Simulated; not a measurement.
# Sb4As2S3, a composed functional: a self-consistent calculation at fixed positions

Program: an electronic-structure code (development build), plane waves with its own PAW datasets. The cell is a crystal's, with a point defect. It was generated, and needn't be a real material.

## Input

Lengths are in Å, energies in eV and positions fractional. Keys for the starting density, mixing and convergence are left out.

```yaml
crystal:
  lattice:
    - [0.02343, 3.974088, -0.059287]
    - [5.357505, -1.955234, 0.006589]
    - [0.013059, 2.155936, -11.431358]
  atoms:
    - { symbol: Sb, position: [0.993225, 0.719465, 0.823548] }
    - { symbol: Sb, position: [0.993812, 0.264654, 0.218637] }
    - { symbol: Sb, position: [0.800672, 0.233257, 0.605163] }
    - { symbol: Sb, position: [0.124843, 0.796816, 0.388567] }
    - { symbol: As, position: [0.463449, 0.757791, 0.97984] }
    - { symbol: As, position: [0.648774, 0.205446, 0.004932] }
    - { symbol: S, position: [0.233699, 0.181143, 0.767535] }
    - { symbol: S, position: [0.639615, 0.782706, 0.593746] }
    - { symbol: S, position: [0.457893, 0.205986, 0.414005] }
kpoints:
  mp_grid: { grid: [3, 2, 1], shift: [0, 0, 0] }
magnetization:
  spin_polarized: false
scf:
  occupations: { method: gaussian, width: 0.0797 }
hamiltonian:
  pseudopotentials: { kind: paw }
  xc: { preset: r2scan0, exx: 0.206 }
total_charge: -2
basis:
  ecutwfc: 500
```

## Result

The hybrid ran on the mesh above. Its free energy and density were then corrected to a 5×4×2 mesh, by adding the change that an r2SCAN run showed between the two meshes.

- Free energy: -38422.5108 eV per cell, -4269.1679 eV per atom (its zero depends on the PAW datasets)
- Valence electrons: 110
- k-points at the start of the run: 4
- Spin: not polarised

Electrons near each atom are the smooth valence density's integral over a sphere (radii in Å: Sb 1.40, As 1.40, S 1.32). The spheres may overlap, only waves up to 11 Å⁻¹ are summed, and the values aren't ionic charges.

| Atom | Electrons |
|---|---|
| Sb 1 | 13.10 |
| Sb 2 | 12.96 |
| Sb 3 | 13.03 |
| Sb 4 | 13.15 |
| As 5 | 14.12 |
| As 6 | 13.94 |
| S 7 | 5.36 |
| S 8 | 5.37 |
| S 9 | 5.49 |

Long-wave Fourier components of the smooth valence density, as its integral over the cell times exp(-iG·r), in electrons:

| h k l | d, Å | Re | Im |
|---|---|---|---|
| 0 0 1 | 11.398 | 6.91 | 5.51 |
| 0 0 2 | 5.699 | 11.4 | 8.71 |
| 0 1 0 | 5.369 | 9.75 | -4.20 |
| 0 1 1 | 4.865 | -12.3 | 2.45 |
| 0 1 -1 | 4.849 | 7.73 | 3.96 |
| 0 1 2 | 3.916 | -23.1 | 6.77 |
| 0 1 -2 | 3.900 | 34.8 | 4.46 |
| 0 0 3 | 3.799 | 15.1 | 7.04 |
| 1 0 1 | 3.708 | -22.9 | -1.13 |
| 1 -1 1 | 3.679 | 2.06 | 10.1 |
| 1 0 0 | 3.674 | 8.09 | 7.96 |
| 1 -1 0 | 3.648 | -25.1 | 0.44 |
| 1 0 2 | 3.395 | -11.9 | 15.0 |
| 1 -1 2 | 3.370 | 9.76 | 5.33 |

This state isn't known to be the ground state.
